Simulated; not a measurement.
# In4Ag8, r2SCAN: a self-consistent calculation at fixed positions

Program: an electronic-structure code (development build), plane waves with its own PAW datasets. The cell is a known structure type with other elements put in, then strained and with its atoms displaced. It was generated, and needn't be a real material.

## Input

Lengths are in Å, energies in eV and positions fractional. Keys for the starting density, mixing and convergence are left out.

```yaml
crystal:
  lattice:
    - [-5.126587, 2.952012, -0.022513]
    - [0.039529, 2.942107, 10.182957]
    - [5.146082, 2.985476, 0.007088]
  atoms:
    - { symbol: In, position: [0.883775, 0.252471, 0.879187] }
    - { symbol: In, position: [0.097823, 0.763757, 0.097815] }
    - { symbol: In, position: [0.793933, 0.271977, 0.406628] }
    - { symbol: In, position: [0.69097, 0.750589, 0.10844] }
    - { symbol: Ag, position: [0.589688, 0.793253, 0.556912] }
    - { symbol: Ag, position: [0.472993, 0.158596, 0.437628] }
    - { symbol: Ag, position: [0.239009, 0.677603, 0.711199] }
    - { symbol: Ag, position: [0.296976, 0.33057, 0.840137] }
    - { symbol: Ag, position: [0.855684, 0.983081, 0.128581] }
    - { symbol: Ag, position: [0.154485, 0.026132, 0.79568] }
    - { symbol: Ag, position: [0.88807, 0.469501, 0.112851] }
    - { symbol: Ag, position: [0.582374, 0.504961, 0.4233] }
kpoints:
  mp_grid: { grid: [4, 2, 4], shift: [0.5, 0.5, 0.0] }
magnetization:
  spin_polarized: false
scf:
  occupations: { method: fermi_dirac }
  lower_state_search: "off"
hamiltonian:
  pseudopotentials: { kind: paw }
  xc: r2scan
basis:
  ecutwfc: 500
```

## Result

- Free energy: -83272.8400 eV per cell, -6939.4033 eV per atom (its zero depends on the PAW datasets)
- Energy extrapolated to zero smearing: -83272.7674 eV per cell
- Valence electrons: 204
- k-points at the start of the run: 16
- Spin: not polarised

Electrons near each atom are the smooth valence density's integral over a sphere (radii in Å: In 1.40, Ag 1.40). The spheres may overlap, only waves up to 11 Å⁻¹ are summed, and the values aren't ionic charges.

| Atom | Electrons |
|---|---|
| In 1 | 11.51 |
| In 2 | 11.56 |
| In 3 | 11.66 |
| In 4 | 11.55 |
| Ag 5 | 17.91 |
| Ag 6 | 17.98 |
| Ag 7 | 17.89 |
| Ag 8 | 17.88 |
| Ag 9 | 17.96 |
| Ag 10 | 17.86 |
| Ag 11 | 17.91 |
| Ag 12 | 17.91 |

Long-wave Fourier components of the smooth valence density, as its integral over the cell times exp(-iG·r), in electrons:

| h k l | d, Å | Re | Im |
|---|---|---|---|
| 0 1 0 | 10.190 | -2.83 | -1.15 |
| 1 0 -1 | 5.136 | 2.74 | -4.55 |
| 0 2 0 | 5.095 | -17.8 | 2.87 |
| 0 0 1 | 5.000 | 3.83 | 3.51 |
| 0 1 1 | 4.996 | 8.21 | 8.36 |
| 1 0 0 | 4.980 | -0.54 | 12.8 |
| 1 1 0 | 4.962 | 12.2 | -9.03 |
| 1 -1 -1 | 4.597 | 23.3 | -0.84 |
| 1 1 -1 | 4.576 | -12.6 | 1.70 |
| 0 1 -1 | 4.110 | 2.10 | -4.39 |
| 1 -1 0 | 4.106 | 8.63 | -1.58 |
| 0 2 1 | 4.103 | 18.3 | -0.62 |
| 1 2 0 | 4.077 | 2.16 | 17.9 |
| 1 -2 -1 | 3.628 | 1.38 | 13.3 |

This state isn't known to be the ground state.
